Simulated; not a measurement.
# Pd6Tb2, PBE: a self-consistent calculation at fixed positions

Program: an electronic-structure code (development build), plane waves with its own PAW datasets. The cell is strained, with displaced atoms. It was generated, and needn't be a real material.

## Input

Lengths are in Å, energies in eV and positions fractional. Keys for the starting density, mixing and convergence are left out.

```yaml
crystal:
  lattice:
    - [8.158931, 0.023411, 0.125479]
    - [0.011706, 4.041592, -0.027526]
    - [0.06274, -0.027526, 4.036767]
  atoms:
    - { symbol: Pd, position: [0.002822, 0.487756, 0.483858], spin: 1.0 }
    - { symbol: Pd, position: [0.510976, 0.513276, 0.528113], spin: 1.0 }
    - { symbol: Pd, position: [0.245327, 0.003757, 0.556649], spin: 1.0 }
    - { symbol: Pd, position: [0.75976, 0.010084, 0.487137], spin: 1.0 }
    - { symbol: Pd, position: [0.246225, 0.505854, 0.011735], spin: 1.0 }
    - { symbol: Pd, position: [0.731331, 0.47043, 0.992428], spin: 1.0 }
    - { symbol: Tb, position: [0.00421, 0.041395, 0.993177], spin: 6.0 }
    - { symbol: Tb, position: [0.490796, 0.94665, 0.028996], spin: 6.0 }
kpoints:
  mp_grid: { grid: [3, 5, 5], shift: [0.0, 0.0, 0.0] }
magnetization:
  spin_polarized: true
scf:
  occupations: { method: fermi_dirac, width: 0.1223 }
hamiltonian:
  pseudopotentials: { kind: paw }
  xc: pbe
basis:
  ecutwfc: 420
```

## Result

- Free energy: -61730.3835 eV per cell, -7716.2979 eV per atom (its zero depends on the PAW datasets)
- Energy extrapolated to zero smearing: -61730.0862 eV per cell
- Valence electrons: 146
- k-points at the start of the run: 38
- Spin: collinear
- Total spin moment of the cell: about 12.6 μB

Electrons near each atom are the smooth valence density's integral over a sphere (radii in Å: Pd 1.40, Tb 1.40). The spheres may overlap, only waves up to 11 Å⁻¹ are summed, and the values aren't ionic charges. The spin moments are the program's own, from other spheres that don't overlap.

| Atom | Electrons | Spin moment, μB |
|---|---|---|
| Pd 1 | 17.44 | 0.06 |
| Pd 2 | 17.46 | 0.06 |
| Pd 3 | 17.45 | 0.06 |
| Pd 4 | 17.39 | 0.06 |
| Pd 5 | 17.46 | 0.06 |
| Pd 6 | 17.42 | 0.06 |
| Tb 7 | 17.04 | 5.98 |
| Tb 8 | 17.01 | 5.99 |

Long-wave Fourier components of the smooth valence density, as its integral over the cell times exp(-iG·r), in electrons:

| h k l | d, Å | Re | Im |
|---|---|---|---|
| 1 0 0 | 8.156 | 0.02 | -0.73 |
| 2 0 0 | 4.078 | 0.10 | -4.61 |
| 0 1 0 | 4.041 | -1.12 | -2.20 |
| 0 0 1 | 4.035 | 0.74 | 2.51 |
| 1 0 1 | 3.662 | 1.44 | -3.39 |
| 1 1 0 | 3.630 | 6.22 | -11.1 |
| 1 -1 0 | 3.612 | -0.82 | 8.14 |
| 1 0 -1 | 3.573 | -6.13 | -1.80 |
| 2 0 1 | 2.914 | 0.21 | -4.80 |
| 2 1 0 | 2.879 | -2.43 | 9.83 |
| 0 1 -1 | 2.875 | -1.43 | -1.09 |
| 2 -1 0 | 2.862 | -0.69 | 2.97 |
| 0 1 1 | 2.836 | -0.05 | 1.02 |
| 2 0 -1 | 2.825 | -1.60 | 2.06 |

This state isn't known to be the ground state. An open f shell has many self-consistent states, and a run often ends in a higher one.
